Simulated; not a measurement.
# AsF4, PBE: a self-consistent calculation at fixed positions

Program: an electronic-structure code (development build), plane waves with its own PAW datasets. The system is an isolated atom, molecule or cluster in a periodic box.

## Input

Lengths are in Å, energies in eV and positions fractional. Keys for the starting density, mixing and convergence are left out.

```yaml
crystal:
  lattice:
    - [9.946468, 0.0, 0.0]
    - [0.0, 9.951322, 0.0]
    - [0.0, 0.0, 9.968643]
  atoms:
    - { symbol: As, position: [0.47860133, 0.5185906, 0.48681475], spin: 1.0 }
    - { symbol: F, position: [0.619153837, 0.457862574, 0.430708334] }
    - { symbol: F, position: [0.380846163, 0.393847401, 0.537624513] }
    - { symbol: F, position: [0.399798736, 0.600301101, 0.381074146] }
    - { symbol: F, position: [0.51381389, 0.606152599, 0.618925854] }
kpoints:
  mp_grid: { grid: [1, 1, 1], shift: [0.0, 0.0, 0.0] }
magnetization:
  spin_polarized: true
scf:
  occupations: { method: gaussian, width: 0.015 }
hamiltonian:
  pseudopotentials: { kind: paw }
  xc: pbe
basis:
  ecutwfc: 420
```

## Result

- Free energy: -8085.1136 eV per cell, -1617.0227 eV per atom (its zero depends on the PAW datasets)
- Energy extrapolated to zero smearing: -8085.1136 eV per cell
- Valence electrons: 43
- k-points at the start of the run: 1
- Spin: collinear
- Total spin moment of the cell: about 1.0 μB

Electrons near each atom are the smooth valence density's integral over a sphere (radii in Å: As 1.40, F 0.96). The spheres may overlap, only waves up to 11 Å⁻¹ are summed, and the values aren't ionic charges. The spin moments are the program's own, from other spheres that don't overlap.

| Atom | Electrons | Spin moment, μB |
|---|---|---|
| As 1 | 18.41 | 0.07 |
| F 2 | 6.82 | 0.12 |
| F 3 | 6.79 | 0.10 |
| F 4 | 6.92 | 0.10 |
| F 5 | 6.83 | 0.10 |

Long-wave Fourier components of the smooth valence density, as its integral over the cell times exp(-iG·r), in electrons:

| h k l | d, Å | Re | Im |
|---|---|---|---|
| 0 0 1 | 9.969 | -37.0 | -2.42 |
| 0 1 0 | 9.951 | -36.9 | 3.85 |
| 1 0 0 | 9.947 | -36.4 | -5.33 |
| 0 1 1 | 7.043 | 32.3 | 0.88 |
| 0 1 -1 | 7.043 | 31.9 | -4.49 |
| 1 0 1 | 7.041 | 31.1 | 5.67 |
| 1 0 -1 | 7.041 | 31.5 | 3.43 |
| 1 1 0 | 7.035 | 31.9 | -0.87 |
| 1 -1 0 | 7.035 | 30.9 | 8.21 |
| 1 1 1 | 5.748 | -27.0 | -4.97 |
| 1 1 -1 | 5.748 | -27.5 | 4.03 |
| 1 -1 1 | 5.748 | -27.8 | -4.34 |
| 1 -1 -1 | 5.748 | -26.9 | -7.28 |
| 0 0 2 | 4.984 | 22.9 | 3.98 |

This state isn't known to be the ground state.
